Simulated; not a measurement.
# TiFeAu2, r2SCAN with spin-orbit coupling: a self-consistent calculation at fixed positions

Program: an electronic-structure code (development build), plane waves with its own PAW datasets. The cell is a known structure type with other elements put in, then strained and with its atoms displaced. It was generated, and needn't be a real material.

## Input

Lengths are in Å, energies in eV and positions fractional. Keys for the starting density, mixing and convergence are left out.

```yaml
crystal:
  lattice:
    - [0.081456, 3.02277, 3.129704]
    - [3.206098, -0.022125, 3.233284]
    - [3.093308, 3.013561, 0.090665]
  atoms:
    - { symbol: Ti, position: [0.480639, 0.523703, 0.482953], spin: 1, spin_axis: [0.71612, 0.69766, 0.02099] }
    - { symbol: Fe, position: [0.005262, 0.02112, 0.025239], spin: -4, spin_axis: [0.71612, 0.69766, 0.02099] }
    - { symbol: Au, position: [0.247603, 0.257726, 0.239513] }
    - { symbol: Au, position: [0.762146, 0.754275, 0.718348] }
kpoints:
  mp_grid: { grid: [5, 5, 5], shift: [0.5, 0.0, 0.0] }
magnetization:
  noncollinear: true
  spin_orbit: true
scf:
  occupations: { method: fermi_dirac, width: 0.0276 }
hamiltonian:
  pseudopotentials: { kind: paw_fr }
  xc: r2scan
basis:
  ecutwfc: 500
```

## Result

- Free energy: -33265.3861 eV per cell, -8316.3465 eV per atom (its zero depends on the PAW datasets)
- Energy extrapolated to zero smearing: -33265.3819 eV per cell
- Valence electrons: 66
- k-points at the start of the run: 125
- Spin: spinor wavefunctions
- Total spin moment of the cell: about (-1.7, -1.7, -0.1) μB

Electrons near each atom are the smooth valence density's integral over a sphere (radii in Å: Ti 1.40, Fe 1.40, Au 1.40). The spheres may overlap, only waves up to 11 Å⁻¹ are summed, and the values aren't ionic charges. The spin moments are the program's own, under a smooth weight round each atom that overlaps its neighbours', so an atom can show some of a neighbour's spin and they needn't add up to the total.

| Atom | Electrons | Spin moment (x, y, z), μB |
|---|---|---|
| Ti 1 | 11.09 | 0.26, 0.25, 0.01 |
| Fe 2 | 15.69 | -2.00, -1.94, -0.06 |
| Au 3 | 18.19 | 0.01, 0.01, 0.00 |
| Au 4 | 18.23 | 0.00, 0.00, 0.00 |

Long-wave Fourier components of the smooth valence density, as its integral over the cell times exp(-iG·r), in electrons:

| h k l | d, Å | Re | Im |
|---|---|---|---|
| 0 1 0 | 3.657 | 3.91 | -0.41 |
| 1 1 1 | 3.622 | 4.44 | -4.65 |
| 1 0 0 | 3.502 | 5.48 | -1.46 |
| 0 0 1 | 3.488 | 2.37 | -3.08 |
| 1 1 0 | 3.132 | -5.19 | -0.48 |
| 0 1 1 | 3.104 | -5.36 | -5.98 |
| 1 0 1 | 3.029 | -5.14 | -2.94 |
| 1 2 1 | 2.276 | 31.1 | -4.09 |
| 0 1 -1 | 2.181 | 30.0 | -3.82 |
| 1 -1 0 | 2.179 | 30.2 | 2.43 |
| 2 1 1 | 2.173 | 29.7 | -1.58 |
| 1 1 2 | 2.157 | 28.5 | -0.13 |
| 1 0 -1 | 2.139 | 29.4 | -1.33 |
| 1 2 0 | 1.918 | 2.92 | -1.53 |

This state isn't known to be the ground state.
